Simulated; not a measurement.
# V2Zr2Si2, BLYP +U: a self-consistent calculation at fixed positions

Program: an electronic-structure code (development build), plane waves with its own PAW datasets. The cell is strained, with displaced atoms. It was generated, and needn't be a real material.

## Input

Lengths are in Å, energies in eV and positions fractional. Keys for the starting density, mixing and convergence are left out.

```yaml
crystal:
  lattice:
    - [3.661429, 0.006351, 0.006149]
    - [0.006351, 3.645825, 0.006297]
    - [0.012002, 0.012291, 7.119903]
  atoms:
    - { symbol: V, position: [0.99874, 0.981948, 0.035731] }
    - { symbol: V, position: [0.488714, 0.525499, 0.019896] }
    - { symbol: Zr, position: [0.488104, 0.919046, 0.643715] }
    - { symbol: Zr, position: [0.990202, 0.498022, 0.364527] }
    - { symbol: Si, position: [0.471232, 0.973839, 0.251322] }
    - { symbol: Si, position: [0.999451, 0.478601, 0.772138] }
kpoints:
  mp_grid: { grid: [5, 5, 3], shift: [0.0, 0.5, 0.5] }
magnetization:
  spin_polarized: false
scf:
  occupations: { method: fermi_dirac }
  lower_state_search: "off"
hamiltonian:
  pseudopotentials: { kind: paw }
  xc: blyp
  hubbard: { projectors: atomic, sites: [{ species: V, l: d, u_eff: 1.08 }] }
basis:
  ecutwfc: 420
```

## Result

- Free energy: -15509.7680 eV per cell, -2584.9613 eV per atom (its zero depends on the PAW datasets)
- Energy extrapolated to zero smearing: -15509.7241 eV per cell
- Valence electrons: 58
- k-points at the start of the run: 38
- Spin: not polarised

Electrons near each atom are the smooth valence density's integral over a sphere (radii in Å: V 1.40, Zr 1.40, Si 1.40). The spheres may overlap, only waves up to 11 Å⁻¹ are summed, and the values aren't ionic charges.

| Atom | Electrons |
|---|---|
| V 1 | 12.65 |
| V 2 | 12.64 |
| Zr 3 | 10.17 |
| Zr 4 | 10.23 |
| Si 5 | 4.10 |
| Si 6 | 3.79 |

Eigenvalues of the Hubbard occupation matrices (for one spin):

- V 1 3d: 0.41 0.49 0.50 0.55 0.65
- V 2 3d: 0.40 0.47 0.49 0.57 0.66

Long-wave Fourier components of the smooth valence density, as its integral over the cell times exp(-iG·r), in electrons:

| h k l | d, Å | Re | Im |
|---|---|---|---|
| 0 0 1 | 7.120 | 10.5 | -3.84 |
| 1 0 0 | 3.661 | 0.06 | -1.05 |
| 0 1 0 | 3.646 | -0.89 | 6.23 |
| 0 0 2 | 3.560 | 11.6 | -5.81 |
| 1 0 1 | 3.260 | 0.16 | -8.62 |
| 1 0 -1 | 3.252 | -0.54 | 7.56 |
| 0 1 1 | 3.250 | -1.25 | 6.16 |
| 0 1 -1 | 3.241 | 2.20 | -5.19 |
| 1 1 0 | 2.588 | 4.48 | -3.18 |
| 1 -1 0 | 2.579 | 3.93 | 2.81 |
| 1 0 2 | 2.557 | -0.76 | 7.87 |
| 0 1 2 | 2.551 | 2.25 | -9.04 |
| 1 0 -2 | 2.548 | 0.74 | -8.41 |
| 0 1 -2 | 2.543 | -3.81 | 11.6 |

This state isn't known to be the ground state.
